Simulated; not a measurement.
# PtRb2O6, a composed functional: a self-consistent calculation at fixed positions

Program: an electronic-structure code (development build), plane waves with its own PAW datasets. The cell is a known structure type with other elements put in, then strained and with its atoms displaced. It was generated, and needn't be a real material.

## Input

Lengths are in Å, energies in eV and positions fractional. Keys for the starting density, mixing and convergence are left out.

```yaml
crystal:
  lattice:
    - [0.008516, 4.063468, 4.095513]
    - [4.191911, 0.001489, 4.10254]
    - [4.198721, 4.077305, -0.005321]
  atoms:
    - { symbol: Pt, position: [0.983055, 0.96523, 0.065017] }
    - { symbol: Rb, position: [0.241428, 0.250552, 0.286128] }
    - { symbol: Rb, position: [0.769954, 0.740886, 0.715835] }
    - { symbol: O, position: [0.758128, 0.223083, 0.248035] }
    - { symbol: O, position: [0.287625, 0.774127, 0.222286] }
    - { symbol: O, position: [0.226474, 0.750277, 0.773972] }
    - { symbol: O, position: [0.777894, 0.231529, 0.774648] }
    - { symbol: O, position: [0.20207, 0.229455, 0.765032] }
    - { symbol: O, position: [0.727949, 0.788382, 0.242788] }
kpoints:
  mp_grid: { grid: [2, 2, 2], shift: [0, 0, 0] }
magnetization:
  spin_polarized: false
scf:
  occupations: { method: fermi_dirac }
hamiltonian:
  pseudopotentials: { kind: paw }
  xc:
    exchange: pbe
    correlation: pbe
    exx: [{ coeff: 0.314, omega: 0.837 }, { coeff: 0.065 }]
basis:
  ecutwfc: 420
```

## Result

The hybrid ran on the mesh above. Its free energy and density were then corrected to a 4×4×4 mesh, by adding the change that a PBE run showed between the two meshes.

- Free energy: -22449.2642 eV per cell, -2494.3627 eV per atom (its zero depends on the PAW datasets)
- Valence electrons: 72
- k-points at the start of the run: 8
- Spin: not polarised

Electrons near each atom are the smooth valence density's integral over a sphere (radii in Å: Pt 1.40, Rb 1.40, O 0.95). The spheres may overlap, only waves up to 11 Å⁻¹ are summed, and the values aren't ionic charges.

| Atom | Electrons |
|---|---|
| Pt 1 | 17.79 |
| Rb 2 | 7.52 |
| Rb 3 | 7.53 |
| O 4 | 5.54 |
| O 5 | 5.45 |
| O 6 | 5.38 |
| O 7 | 5.40 |
| O 8 | 5.42 |
| O 9 | 5.58 |

Long-wave Fourier components of the smooth valence density, as its integral over the cell times exp(-iG·r), in electrons:

| h k l | d, Å | Re | Im |
|---|---|---|---|
| 0 0 1 | 4.767 | 13.4 | -5.55 |
| 1 1 1 | 4.759 | 18.8 | -0.89 |
| 0 1 0 | 4.757 | 17.6 | 2.99 |
| 1 0 0 | 4.746 | 16.6 | 1.73 |
| 0 1 1 | 4.191 | 11.9 | -3.77 |
| 1 1 0 | 4.102 | 11.2 | 1.76 |
| 1 0 1 | 4.070 | 11.4 | 0.37 |
| 1 2 1 | 2.932 | 9.91 | -2.40 |
| 1 0 -1 | 2.931 | 8.16 | -0.05 |
| 1 1 2 | 2.925 | 8.13 | -2.23 |
| 1 -1 0 | 2.914 | 9.37 | 2.58 |
| 0 1 -1 | 2.893 | 7.92 | 8.04 |
| 2 1 1 | 2.885 | 10.9 | 1.36 |
| 0 1 2 | 2.518 | 9.32 | -4.80 |

This state isn't known to be the ground state.
